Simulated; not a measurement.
# CaO2, a composed functional: a self-consistent calculation at fixed positions

Program: an electronic-structure code (development build), plane waves with its own PAW datasets. The system is an isolated atom, molecule or cluster in a periodic box.

## Input

Lengths are in Å, energies in eV and positions fractional. Keys for the starting density, mixing and convergence are left out.

```yaml
crystal:
  lattice:
    - [10.327969, 0.0, 0.0]
    - [0.0, 9.603633, 0.0]
    - [0.0, 0.0, 9.48466]
  atoms:
    - { symbol: Ca, position: [0.495130414, 0.506066376, 0.506423737] }
    - { symbol: O, position: [0.365586826, 0.606839473, 0.601907773] }
    - { symbol: O, position: [0.634413174, 0.393160527, 0.398092227] }
kpoints:
  mp_grid: { grid: [1, 1, 1], shift: [0.0, 0.0, 0.0] }
magnetization:
  spin_polarized: false
scf:
  occupations: { method: fermi_dirac }
  lower_state_search: "off"
hamiltonian:
  pseudopotentials: { kind: paw }
  xc: { exchange: slater, correlation: lyp }
basis:
  ecutwfc: 420
```

## Result

- Free energy: -2841.5738 eV per cell, -947.1913 eV per atom (its zero depends on the PAW datasets)
- Energy extrapolated to zero smearing: -2841.4213 eV per cell
- Valence electrons: 22
- k-points at the start of the run: 1
- Spin: not polarised

Electrons near each atom are the smooth valence density's integral over a sphere (radii in Å: Ca 1.40, O 0.95). The spheres may overlap, only waves up to 11 Å⁻¹ are summed, and the values aren't ionic charges.

| Atom | Electrons |
|---|---|
| Ca 1 | 8.95 |
| O 2 | 5.38 |
| O 3 | 5.29 |

Long-wave Fourier components of the smooth valence density, as its integral over the cell times exp(-iG·r), in electrons:

| h k l | d, Å | Re | Im |
|---|---|---|---|
| 1 0 0 | 10.328 | -16.9 | -0.29 |
| 0 1 0 | 9.604 | -18.3 | 0.35 |
| 0 0 1 | 9.485 | -18.5 | 0.36 |
| 1 1 0 | 7.033 | 20.1 | -0.05 |
| 1 -1 0 | 7.033 | 8.76 | 0.60 |
| 1 0 1 | 6.986 | 20.0 | -0.07 |
| 1 0 -1 | 6.986 | 9.13 | 0.61 |
| 0 1 1 | 6.748 | 11.1 | -0.66 |
| 0 1 -1 | 6.748 | 20.1 | 0.02 |
| 1 1 1 | 5.649 | -18.1 | 0.39 |
| 1 1 -1 | 5.649 | -15.8 | -0.28 |
| 1 -1 1 | 5.649 | -15.2 | -0.25 |
| 1 -1 -1 | 5.649 | -1.14 | -0.87 |
| 2 0 0 | 5.164 | 6.24 | 0.51 |

This state isn't known to be the ground state.
